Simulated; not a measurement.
# Ta, r2SCAN: a self-consistent calculation at fixed positions

Program: an electronic-structure code (development build), plane waves with its own PAW datasets. The cell is a known structure type with other elements put in, then strained and with its atoms displaced. It was generated, and needn't be a real material.

## Input

Lengths are in Å, energies in eV and positions fractional. Keys for the starting density, mixing and convergence are left out.

```yaml
crystal:
  lattice:
    - [-1.713772, 1.733434, 1.423469]
    - [1.732641, -1.76545, 1.485271]
    - [1.772839, 1.824516, -1.462353]
  atoms:
    - { symbol: Ta, position: [0.026939, 0.010166, 0.962544] }
kpoints:
  mp_grid: { grid: [8, 8, 7], shift: [0.0, 0.0, 0.0] }
magnetization:
  spin_polarized: false
scf:
  occupations: { method: fermi_dirac }
  lower_state_search: "off"
hamiltonian:
  pseudopotentials: { kind: paw }
  xc: r2scan
basis:
  ecutwfc: 500
```

## Result

- Free energy: -9944.2281 eV per cell, -9944.2281 eV per atom (its zero depends on the PAW datasets)
- Energy extrapolated to zero smearing: -9944.2131 eV per cell
- Valence electrons: 13
- k-points at the start of the run: 226
- Spin: not polarised

Electrons near each atom are the smooth valence density's integral over a sphere (radii in Å: Ta 1.40). The spheres may overlap, only waves up to 11 Å⁻¹ are summed, and the values aren't ionic charges.

| Atom | Electrons |
|---|---|
| Ta 1 | 11.36 |

Long-wave Fourier components of the smooth valence density, as its integral over the cell times exp(-iG·r), in electrons:

| h k l | d, Å | Re | Im |
|---|---|---|---|
| 0 0 1 | 2.539 | 5.10 | 1.22 |
| 1 -1 0 | 2.455 | 4.93 | -0.52 |
| 0 1 -1 | 2.276 | 4.17 | -1.29 |
| 0 1 0 | 2.253 | 4.28 | -0.27 |
| 1 0 0 | 2.227 | 4.13 | -0.71 |
| 1 0 -1 | 2.223 | 3.84 | -1.64 |
| 1 -1 1 | 1.778 | 2.61 | 0.34 |
| 1 -1 -1 | 1.752 | 2.39 | -0.85 |
| 1 1 -1 | 1.454 | 1.29 | -0.65 |
| 0 1 -2 | 1.415 | 1.12 | -0.66 |
| 1 0 1 | 1.399 | 1.21 | 0.08 |
| 0 1 1 | 1.398 | 1.21 | 0.21 |
| 1 0 -2 | 1.396 | 0.96 | -0.71 |
| 1 -2 1 | 1.393 | 1.17 | 0.23 |

This state isn't known to be the ground state.
